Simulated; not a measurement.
# BiNaF6, a composed functional: a self-consistent calculation at fixed positions

Program: an electronic-structure code (development build), plane waves with its own PAW datasets. The cell matches entry 1527497 of the Crystallography Open Database, at 0.975 times its volume per atom.

## Input

Lengths are in Å, energies in eV and positions fractional. Keys for the starting density, mixing and convergence are left out.

```yaml
crystal:
  lattice:
    - [5.42264, 0.0, 0.0]
    - [-2.71132, 4.696147, 0.0]
    - [0.0, -3.130761, 5.01141]
  atoms:
    - { symbol: Bi, position: [0.0, 0.0, 0.0] }
    - { symbol: Na, position: [0.5, 0.0, 0.5] }
    - { symbol: F, position: [0.399, 0.214, 0.24] }
    - { symbol: F, position: [0.026, 0.425, 0.24] }
    - { symbol: F, position: [0.815, 0.841, 0.24] }
    - { symbol: F, position: [0.601, 0.786, 0.76] }
    - { symbol: F, position: [0.974, 0.575, 0.76] }
    - { symbol: F, position: [0.185, 0.159, 0.76] }
kpoints:
  mp_grid: { grid: [4, 5, 4], shift: [0.5, 0.5, 0.0] }
magnetization:
  spin_polarized: false
scf:
  occupations: { method: fermi_dirac }
  lower_state_search: "off"
hamiltonian:
  pseudopotentials: { kind: paw }
  xc: { exchange: r2scan, correlation: pbesol }
basis:
  ecutwfc: 500
```

## Result

- Free energy: -18785.2149 eV per cell, -2348.1519 eV per atom (its zero depends on the PAW datasets)
- Energy extrapolated to zero smearing: -18785.2149 eV per cell
- Valence electrons: 66
- k-points at the start of the run: 40
- Spin: not polarised

Electrons near each atom are the smooth valence density's integral over a sphere (radii in Å: Bi 1.40, Na 1.40, F 0.96). The spheres may overlap, only waves up to 11 Å⁻¹ are summed, and the values aren't ionic charges.

| Atom | Electrons |
|---|---|
| Bi 1 | 13.22 |
| Na 2 | 8.14 |
| F 3 | 6.73 |
| F 4 | 6.73 |
| F 5 | 6.73 |
| F 6 | 6.73 |
| F 7 | 6.73 |
| F 8 | 6.73 |

Long-wave Fourier components of the smooth valence density, as its integral over the cell times exp(-iG·r), in electrons:

| h k l | d, Å | Re | Im |
|---|---|---|---|
| 0 0 1 | 5.011 | 5.79 | 0.00 |
| 1 0 0 | 4.483 | 10.3 | 0.00 |
| 1 -1 0 | 4.483 | 10.3 | 0.00 |
| 0 1 -1 | 4.483 | 10.3 | 0.00 |
| 0 1 0 | 3.983 | 15.4 | 0.00 |
| 1 0 -1 | 3.983 | 15.4 | 0.00 |
| 1 -1 1 | 3.983 | 15.4 | 0.00 |
| 1 0 1 | 2.934 | 16.3 | 0.00 |
| 1 -1 -1 | 2.934 | 16.3 | 0.00 |
| 0 1 -2 | 2.934 | 16.3 | 0.00 |
| 1 1 -1 | 2.711 | -0.31 | 0.00 |
| 1 -2 1 | 2.711 | -0.31 | 0.00 |
| 2 -1 0 | 2.711 | -0.31 | 0.00 |
| 0 1 1 | 2.532 | -5.74 | 0.00 |

This state isn't known to be the ground state.
